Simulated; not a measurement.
# Ga2Ti2Fe4, r2SCAN: a self-consistent calculation at fixed positions

Program: an electronic-structure code (development build), plane waves with its own PAW datasets. The cell is strained, with displaced atoms. It was generated, and needn't be a real material.

## Input

Lengths are in Å, energies in eV and positions fractional. Keys for the starting density, mixing and convergence are left out.

```yaml
crystal:
  lattice:
    - [-2.868483, 0.024501, 2.945749]
    - [2.884937, 0.013889, 2.962202]
    - [-0.010612, 5.820075, 0.03839]
  atoms:
    - { symbol: Ga, position: [0.981005, 0.997263, 0.021187] }
    - { symbol: Ga, position: [0.509708, 0.509973, 0.484375] }
    - { symbol: Ti, position: [0.991333, 0.030649, 0.484878] }
    - { symbol: Ti, position: [0.462094, 0.499157, 0.021267] }
    - { symbol: Fe, position: [0.021898, 0.499703, 0.266568] }
    - { symbol: Fe, position: [0.495651, 0.030523, 0.748115] }
    - { symbol: Fe, position: [0.010415, 0.508799, 0.739992] }
    - { symbol: Fe, position: [0.504876, 0.986785, 0.237942] }
kpoints:
  mp_grid: { grid: [5, 4, 3], shift: [0.5, 0.0, 0.0] }
magnetization:
  spin_polarized: false
scf:
  occupations: { method: fermi_dirac, width: 0.0224 }
  lower_state_search: "off"
hamiltonian:
  pseudopotentials: { kind: paw }
  xc: r2scan
basis:
  ecutwfc: 500
```

## Result

- Free energy: -30533.0202 eV per cell, -3816.6275 eV per atom (its zero depends on the PAW datasets)
- Energy extrapolated to zero smearing: -30533.0116 eV per cell
- Valence electrons: 114
- k-points at the start of the run: 31
- Spin: not polarised

Electrons near each atom are the smooth valence density's integral over a sphere (radii in Å: Ga 1.40, Ti 1.40, Fe 1.40). The spheres may overlap, only waves up to 11 Å⁻¹ are summed, and the values aren't ionic charges.

| Atom | Electrons |
|---|---|
| Ga 1 | 12.60 |
| Ga 2 | 12.66 |
| Ti 3 | 11.38 |
| Ti 4 | 11.36 |
| Fe 5 | 16.30 |
| Fe 6 | 15.91 |
| Fe 7 | 15.93 |
| Fe 8 | 16.24 |

Long-wave Fourier components of the smooth valence density, as the integral over the cell of the density times exp(-iG·r), in electrons:

| h k l | d, Å | Re | Im |
|---|---|---|---|
| 0 0 1 | 5.820 | -1.60 | -4.95 |
| 0 1 0 | 4.133 | -0.41 | -1.67 |
| 1 0 0 | 4.110 | 0.04 | -2.41 |
| 0 1 1 | 3.380 | 8.96 | 0.93 |
| 1 0 1 | 3.376 | 0.54 | -1.46 |
| 0 1 -1 | 3.360 | 3.77 | 1.30 |
| 1 0 -1 | 3.339 | 0.91 | -1.54 |
| 1 1 0 | 2.954 | -13.2 | 5.08 |
| 0 0 2 | 2.910 | -13.4 | -2.22 |
| 1 -1 0 | 2.877 | -12.9 | 4.85 |
| 1 1 1 | 2.648 | -1.09 | 1.07 |
| 1 1 -1 | 2.620 | 2.82 | 7.63 |
| 1 -1 1 | 2.583 | 6.27 | -2.60 |
| 1 -1 -1 | 2.575 | -4.29 | 3.99 |

This state isn't known to be the ground state. Spin polarisation was switched off, and a magnetic state may lie much lower.
